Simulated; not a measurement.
# OsP4, BLYP: a self-consistent calculation at fixed positions

Program: an electronic-structure code (development build), plane waves with its own PAW datasets. The cell is a crystal's, with a point defect. It was generated, and needn't be a real material.

## Input

Lengths are in Å, energies in eV and positions fractional. Keys for the starting density, mixing and convergence are left out.

```yaml
crystal:
  lattice:
    - [5.103775, 0.007594, 0.011297]
    - [0.008773, 6.007219, -0.09023]
    - [0.006453, -0.044612, 3.0117]
  atoms:
    - { symbol: Os, position: [0.497352, 0.523857, 0.460576] }
    - { symbol: P, position: [0.166644, 0.35095, 0.903549] }
    - { symbol: P, position: [0.806488, 0.657078, 0.952535] }
    - { symbol: P, position: [0.669267, 0.100221, 0.519199] }
    - { symbol: P, position: [0.359808, 0.900471, 0.391102] }
kpoints:
  mp_grid: { grid: [4, 3, 6], shift: [0.0, 0.0, 0.5] }
magnetization:
  spin_polarized: false
scf:
  occupations: { method: fermi_dirac }
  lower_state_search: "off"
hamiltonian:
  pseudopotentials: { kind: paw }
  xc: blyp
basis:
  ecutwfc: 420
```

## Result

- Free energy: -14446.2932 eV per cell, -2889.2586 eV per atom (its zero depends on the PAW datasets)
- Energy extrapolated to zero smearing: -14446.2526 eV per cell
- Valence electrons: 36
- k-points at the start of the run: 36
- Spin: not polarised

Electrons near each atom are the smooth valence density's integral over a sphere (radii in Å: Os 1.40, P 1.39). The spheres may overlap, only waves up to 11 Å⁻¹ are summed, and the values aren't ionic charges.

| Atom | Electrons |
|---|---|
| Os 1 | 15.10 |
| P 2 | 4.38 |
| P 3 | 4.67 |
| P 4 | 4.54 |
| P 5 | 4.71 |

Long-wave Fourier components of the smooth valence density, as the integral over the cell of the density times exp(-iG·r), in electrons:

| h k l | d, Å | Re | Im |
|---|---|---|---|
| 0 1 0 | 6.005 | -11.7 | 2.17 |
| 1 0 0 | 5.104 | -13.8 | 0.40 |
| 1 1 0 | 3.895 | 6.11 | -1.86 |
| 1 -1 0 | 3.883 | 8.73 | 2.58 |
| 0 0 1 | 3.011 | -8.86 | -1.61 |
| 0 2 0 | 3.003 | 8.61 | -2.69 |
| 0 1 -1 | 2.724 | 3.26 | -1.54 |
| 0 1 1 | 2.660 | 5.56 | -0.14 |
| 1 0 1 | 2.598 | 9.22 | 2.81 |
| 1 2 0 | 2.591 | -4.29 | 2.11 |
| 1 0 -1 | 2.588 | 10.1 | -2.77 |
| 1 -2 0 | 2.584 | -11.8 | -2.50 |
| 2 0 0 | 2.552 | 5.30 | 0.11 |
| 1 -1 1 | 2.406 | -4.42 | -2.19 |

This state isn't known to be the ground state.
